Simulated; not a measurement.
# Ba2Ni2F8, a composed functional: a self-consistent calculation at fixed positions

Program: an electronic-structure code (development build), plane waves with its own PAW datasets. The cell is strained, with displaced atoms. It was generated, and needn't be a real material.

## Input

Lengths are in Å, energies in eV and positions fractional. Keys for the starting density, mixing and convergence are left out.

```yaml
crystal:
  lattice:
    - [4.160515, 0.011161, -0.04128]
    - [2.060813, -7.378854, -0.177511]
    - [0.057643, -0.125735, -5.82356]
  atoms:
    - { symbol: Ba, position: [0.127729, 0.74034, 0.213236] }
    - { symbol: Ba, position: [0.804374, 0.293209, 0.772373] }
    - { symbol: Ni, position: [0.424896, 0.173283, 0.248541] }
    - { symbol: Ni, position: [0.588431, 0.804928, 0.773745] }
    - { symbol: F, position: [0.276421, 0.404669, 0.504082] }
    - { symbol: F, position: [0.711866, 0.613621, 0.007339] }
    - { symbol: F, position: [0.364131, 0.291891, 0.056848] }
    - { symbol: F, position: [0.691573, 0.644467, 0.47653] }
    - { symbol: F, position: [0.497712, 0.966968, 0.104042] }
    - { symbol: F, position: [0.437958, 0.055163, 0.628836] }
    - { symbol: F, position: [0.924746, 0.150024, 0.305114] }
    - { symbol: F, position: [0.10639, 0.828816, 0.781504] }
kpoints:
  mp_grid: { grid: [5, 3, 3], shift: [0.5, 0.5, 0.0] }
magnetization:
  spin_polarized: false
scf:
  occupations: { method: fermi_dirac, width: 0.0435 }
  lower_state_search: "off"
hamiltonian:
  pseudopotentials: { kind: paw }
  xc: { exchange: { rpbe: 0.24, b88: 0.76 }, correlation: pbe }
basis:
  ecutwfc: 420
```

## Result

- Free energy: -30118.0350 eV per cell, -2509.8363 eV per atom (its zero depends on the PAW datasets)
- Energy extrapolated to zero smearing: -30118.0122 eV per cell
- Valence electrons: 112
- k-points at the start of the run: 23
- Spin: not polarised

Electrons near each atom are the smooth valence density's integral over a sphere (radii in Å: Ba 1.40, Ni 1.38, F 0.96). The spheres may overlap, only waves up to 11 Å⁻¹ are summed, and the values aren't ionic charges.

| Atom | Electrons |
|---|---|
| Ba 1 | 7.39 |
| Ba 2 | 7.35 |
| Ni 3 | 20.24 |
| Ni 4 | 17.57 |
| F 5 | 6.67 |
| F 6 | 6.74 |
| F 7 | 7.34 |
| F 8 | 6.69 |
| F 9 | 6.75 |
| F 10 | 6.68 |
| F 11 | 6.68 |
| F 12 | 6.70 |

Long-wave Fourier components of the smooth valence density, as its integral over the cell times exp(-iG·r), in electrons:

| h k l | d, Å | Re | Im |
|---|---|---|---|
| 0 1 0 | 7.379 | 14.4 | 0.31 |
| 0 0 1 | 5.819 | 4.33 | -2.44 |
| 0 1 1 | 4.668 | -22.2 | 3.20 |
| 0 1 -1 | 4.477 | 29.5 | 7.00 |
| 1 0 0 | 4.010 | -31.0 | -0.09 |
| 1 1 0 | 3.998 | -29.2 | -1.94 |
| 0 2 0 | 3.690 | -27.1 | -6.14 |
| 1 1 1 | 3.343 | 15.3 | 0.91 |
| 1 0 1 | 3.314 | -17.8 | 2.83 |
| 1 0 -1 | 3.290 | 8.35 | 2.60 |
| 1 1 -1 | 3.248 | -19.1 | -3.65 |
| 1 -1 0 | 3.186 | 5.26 | -8.50 |
| 0 2 1 | 3.178 | -34.8 | 4.02 |
| 1 2 0 | 3.167 | 12.4 | 1.63 |

This state isn't known to be the ground state.
